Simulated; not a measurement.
# F2Sr2La2Fe2, a composed functional: a self-consistent calculation at fixed positions

Program: an electronic-structure code (development build), plane waves with its own PAW datasets. The cell is a known structure type with other elements put in, at an estimated volume. It was generated, and needn't be a real material.

## Input

Lengths are in Å, energies in eV and positions fractional. Keys for the starting density, mixing and convergence are left out.

```yaml
crystal:
  lattice:
    - [4.14652545, 0.0, 0.0]
    - [0.0, 4.14652545, 0.0]
    - [0.0, 0.0, 9.02377068]
  atoms:
    - { symbol: F, position: [0.25, 0.75, 0.5] }
    - { symbol: F, position: [0.75, 0.25, 0.5] }
    - { symbol: Sr, position: [0.25, 0.25, 0.1601] }
    - { symbol: Sr, position: [0.75, 0.75, 0.8399] }
    - { symbol: La, position: [0.25, 0.25, 0.6708] }
    - { symbol: La, position: [0.75, 0.75, 0.3292] }
    - { symbol: Fe, position: [0.25, 0.75, 0.0] }
    - { symbol: Fe, position: [0.75, 0.25, 0.0] }
kpoints:
  mp_grid: { grid: [4, 4, 2], shift: [0.5, 0.5, 0.5] }
magnetization:
  spin_polarized: false
scf:
  occupations: { method: methfessel_paxton, width: 0.0561 }
  lower_state_search: "off"
hamiltonian:
  pseudopotentials: { kind: paw }
  xc: { exchange: { rpbe: 0.75, b88: 0.25 }, correlation: pbe }
basis:
  ecutwfc: 420
```

## Result

- Free energy: -30221.0426 eV per cell, -3777.6303 eV per atom (its zero depends on the PAW datasets)
- Energy extrapolated to zero smearing: -30221.0426 eV per cell
- Valence electrons: 88
- k-points at the start of the run: 3
- Spin: not polarised

Electrons near each atom are the smooth valence density's integral over a sphere (radii in Å: F 0.96, Sr 1.40, La 1.40, Fe 1.40). The spheres may overlap, only waves up to 11 Å⁻¹ are summed, and the values aren't ionic charges.

| Atom | Electrons |
|---|---|
| F 1 | 6.71 |
| F 2 | 6.71 |
| Sr 3 | 8.66 |
| Sr 4 | 8.66 |
| La 5 | 8.26 |
| La 6 | 8.26 |
| Fe 7 | 15.75 |
| Fe 8 | 15.75 |

Long-wave Fourier components of the smooth valence density, as its integral over the cell times exp(-iG·r), in electrons:

| h k l | d, Å | Re | Im |
|---|---|---|---|
| 0 0 1 | 9.024 | 17.8 | 0.00 |
| 0 0 2 | 4.512 | 26.6 | 0.00 |
| 0 1 1 | 3.768 | -0.16 | 0.00 |
| 0 1 -1 | 3.768 | 0.16 | 0.00 |
| 1 0 1 | 3.768 | -0.16 | 0.00 |
| 1 0 -1 | 3.768 | 0.16 | 0.00 |
| 0 1 2 | 3.053 | -15.5 | 0.00 |
| 0 1 -2 | 3.053 | 15.5 | 0.00 |
| 1 0 2 | 3.053 | -15.5 | 0.00 |
| 1 0 -2 | 3.053 | 15.5 | 0.00 |
| 0 0 3 | 3.008 | 10.6 | 0.00 |
| 1 1 0 | 2.932 | 16.9 | 0.00 |
| 1 -1 0 | 2.932 | -16.9 | 0.00 |
| 1 1 1 | 2.788 | 10.3 | 0.00 |

This state isn't known to be the ground state.
